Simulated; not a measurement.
# O9C3PdCaNa2, PBE: a self-consistent calculation at fixed positions

Program: an electronic-structure code (development build), plane waves with its own PAW datasets. The cell is a crystal's, with a point defect. It was generated, and needn't be a real material.

## Input

Lengths are in Å, energies in eV and positions fractional. Keys for the starting density, mixing and convergence are left out.

```yaml
crystal:
  lattice:
    - [-5.035232, -0.136226, 0.05096]
    - [-0.188148, -5.450929, 3.504114]
    - [0.1151, 5.438104, 3.484199]
  atoms:
    - { symbol: O, position: [0.499273, 0.872433, 0.270024] }
    - { symbol: O, position: [0.492718, 0.277656, 0.882544] }
    - { symbol: O, position: [0.283166, 0.878332, 0.566609] }
    - { symbol: O, position: [0.721683, 0.563101, 0.868351] }
    - { symbol: O, position: [0.708016, 0.879753, 0.558984] }
    - { symbol: O, position: [0.274223, 0.566225, 0.871714] }
    - { symbol: C, position: [0.495071, 0.8865, 0.476452] }
    - { symbol: C, position: [0.498843, 0.448943, 0.867855] }
    - { symbol: O, position: [0.997284, 0.041421, 0.043982] }
    - { symbol: O, position: [0.998885, 0.207737, 0.413741] }
    - { symbol: O, position: [0.99895, 0.421864, 0.214021] }
    - { symbol: C, position: [0.996077, 0.220109, 0.227919] }
    - { symbol: Pd, position: [0.001608, 0.217052, 0.780608] }
    - { symbol: Ca, position: [0.996097, 0.785749, 0.21887] }
    - { symbol: Na, position: [0.487602, 0.929267, 0.929676] }
    - { symbol: Na, position: [0.004981, 0.620227, 0.613931] }
kpoints:
  mp_grid: { grid: [4, 3, 3], shift: [0.5, 0.0, 0.5] }
magnetization:
  spin_polarized: false
scf:
  occupations: { method: fermi_dirac }
  lower_state_search: "off"
hamiltonian:
  pseudopotentials: { kind: paw }
  xc: pbe
basis:
  ecutwfc: 420
```

## Result

- Free energy: -17623.1311 eV per cell, -1101.4457 eV per atom (its zero depends on the PAW datasets)
- Energy extrapolated to zero smearing: -17622.9836 eV per cell
- Valence electrons: 112
- k-points at the start of the run: 18
- Spin: not polarised

Electrons near each atom are the smooth valence density's integral over a sphere (radii in Å: O 0.95, C 1.06, Pd 1.40, Ca 1.40, Na 1.40). The spheres may overlap, only waves up to 11 Å⁻¹ are summed, and the values aren't ionic charges.

| Atom | Electrons |
|---|---|
| O 1 | 5.95 |
| O 2 | 6.13 |
| O 3 | 6.03 |
| O 4 | 5.80 |
| O 5 | 6.13 |
| O 6 | 5.89 |
| C 7 | 6.55 |
| C 8 | 6.13 |
| O 9 | 5.98 |
| O 10 | 6.02 |
| O 11 | 5.86 |
| C 12 | 6.06 |
| Pd 13 | 16.79 |
| Ca 14 | 8.51 |
| Na 15 | 8.34 |
| Na 16 | 8.47 |

Long-wave Fourier components of the smooth valence density, as its integral over the cell times exp(-iG·r), in electrons:

| h k l | d, Å | Re | Im |
|---|---|---|---|
| 0 1 0 | 5.886 | 9.19 | 0.73 |
| 0 0 1 | 5.871 | 7.84 | 15.7 |
| 0 1 -1 | 5.438 | -16.5 | -2.77 |
| 1 0 0 | 5.029 | 21.0 | -1.06 |
| 1 1 0 | 3.915 | -7.56 | -18.2 |
| 1 0 -1 | 3.843 | -8.58 | 4.50 |
| 1 1 -1 | 3.797 | 5.21 | -2.50 |
| 1 0 1 | 3.796 | -6.29 | -5.51 |
| 1 -1 0 | 3.738 | -8.05 | 17.3 |
| 1 -1 1 | 3.595 | 5.86 | 1.27 |
| 0 1 1 | 3.494 | 4.71 | -17.0 |
| 0 2 -1 | 3.222 | -5.46 | -3.90 |
| 0 1 -2 | 3.214 | -4.68 | 15.3 |
| 0 2 0 | 2.943 | -6.10 | 6.54 |

This state isn't known to be the ground state.
